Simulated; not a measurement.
# Ni2O8Cr4, PBE +U: a self-consistent calculation at fixed positions

Program: an electronic-structure code (development build), plane waves with its own PAW datasets. The cell matches entry 1536758 of the Crystallography Open Database, at 0.995 times its volume per atom.

## Input

Lengths are in Å, energies in eV and positions fractional. Keys for the starting density, mixing and convergence are left out.

```yaml
crystal:
  lattice:
    - [-2.87502304, 2.87502304, 4.24265553]
    - [2.87502304, -2.87502304, 4.24265553]
    - [2.87502304, 2.87502304, -4.24265553]
  atoms:
    - { symbol: Ni, position: [0.0, 0.0, 0.0], spin: 2.0 }
    - { symbol: Ni, position: [0.75, 0.25, 0.5], spin: 2.0 }
    - { symbol: O, position: [0.631, 0.392, 0.239] }
    - { symbol: O, position: [0.142, 0.403, 0.261] }
    - { symbol: O, position: [0.153, 0.392, 0.761] }
    - { symbol: O, position: [0.142, 0.881, 0.739] }
    - { symbol: O, position: [0.119, 0.858, 0.261] }
    - { symbol: O, position: [0.608, 0.369, 0.761] }
    - { symbol: O, position: [0.597, 0.858, 0.739] }
    - { symbol: O, position: [0.608, 0.847, 0.239] }
    - { symbol: Cr, position: [0.875, 0.625, 0.25], spin: 3.0 }
    - { symbol: Cr, position: [0.375, 0.625, 0.25], spin: -3.0 }
    - { symbol: Cr, position: [0.375, 0.625, 0.75], spin: -3.0 }
    - { symbol: Cr, position: [0.375, 0.125, 0.75], spin: -3.0 }
kpoints:
  mp_grid: { grid: [4, 4, 5], shift: [0.5, 0.5, 0.5] }
magnetization:
  spin_polarized: true
scf:
  occupations: { method: fermi_dirac }
hamiltonian:
  pseudopotentials: { kind: paw }
  xc: pbe
  hubbard:
    projectors: all-electron-ortho-atomic
    sites:
      - { species: Cr, l: d, u_eff: 3.65 }
      - { species: Ni, l: d, u_eff: 4.34 }
basis:
  ecutwfc: 420
```

## Result

- Free energy: -29721.7436 eV per cell, -2122.9817 eV per atom (its zero depends on the PAW datasets)
- Energy extrapolated to zero smearing: -29721.7436 eV per cell
- Valence electrons: 140
- k-points at the start of the run: 40 (the crystal's symmetry wasn't imposed)
- Spin: collinear
- Total spin moment of the cell: about -2.0 μB

Electrons near each atom are the smooth valence density's integral over a sphere (radii in Å: Ni 1.38, O 0.95, Cr 1.40). The spheres may overlap, only waves up to 11 Å⁻¹ are summed, and the values aren't ionic charges. The spin moments are the program's own, from other spheres that don't overlap.

| Atom | Electrons | Spin moment, μB |
|---|---|---|
| Ni 1 | 17.90 | 1.60 |
| Ni 2 | 17.90 | 1.60 |
| O 3 | 5.80 | 0.06 |
| O 4 | 5.80 | 0.06 |
| O 5 | 5.80 | 0.06 |
| O 6 | 5.80 | 0.04 |
| O 7 | 5.80 | 0.06 |
| O 8 | 5.80 | 0.06 |
| O 9 | 5.80 | 0.06 |
| O 10 | 5.80 | 0.04 |
| Cr 11 | 14.13 | 2.43 |
| Cr 12 | 14.13 | -2.43 |
| Cr 13 | 14.14 | -2.43 |
| Cr 14 | 14.13 | -2.43 |

Long-wave Fourier components of the smooth valence density, as its integral over the cell times exp(-iG·r), in electrons:

| h k l | d, Å | Re | Im |
|---|---|---|---|
| 0 1 0 | 4.760 | -3.30 | 3.28 |
| 0 1 -1 | 4.760 | -3.27 | -3.27 |
| 1 0 0 | 4.760 | -3.29 | -3.29 |
| 1 0 -1 | 4.760 | -3.28 | 3.30 |
| 0 2 -1 | 2.936 | 27.1 | -0.04 |
| 1 1 0 | 2.936 | 27.1 | -0.04 |
| 1 1 -2 | 2.936 | 27.1 | 0.04 |
| 2 0 -1 | 2.936 | 27.1 | 0.04 |
| 1 -1 1 | 2.875 | 26.5 | 0.00 |
| 1 -1 -1 | 2.875 | 26.4 | 0.08 |
| 1 2 -2 | 2.538 | 21.2 | -21.2 |
| 1 2 -1 | 2.538 | 21.3 | 21.2 |
| 2 1 -2 | 2.538 | 21.2 | 21.3 |
| 2 1 -1 | 2.538 | 21.2 | -21.2 |

This state isn't known to be the ground state.
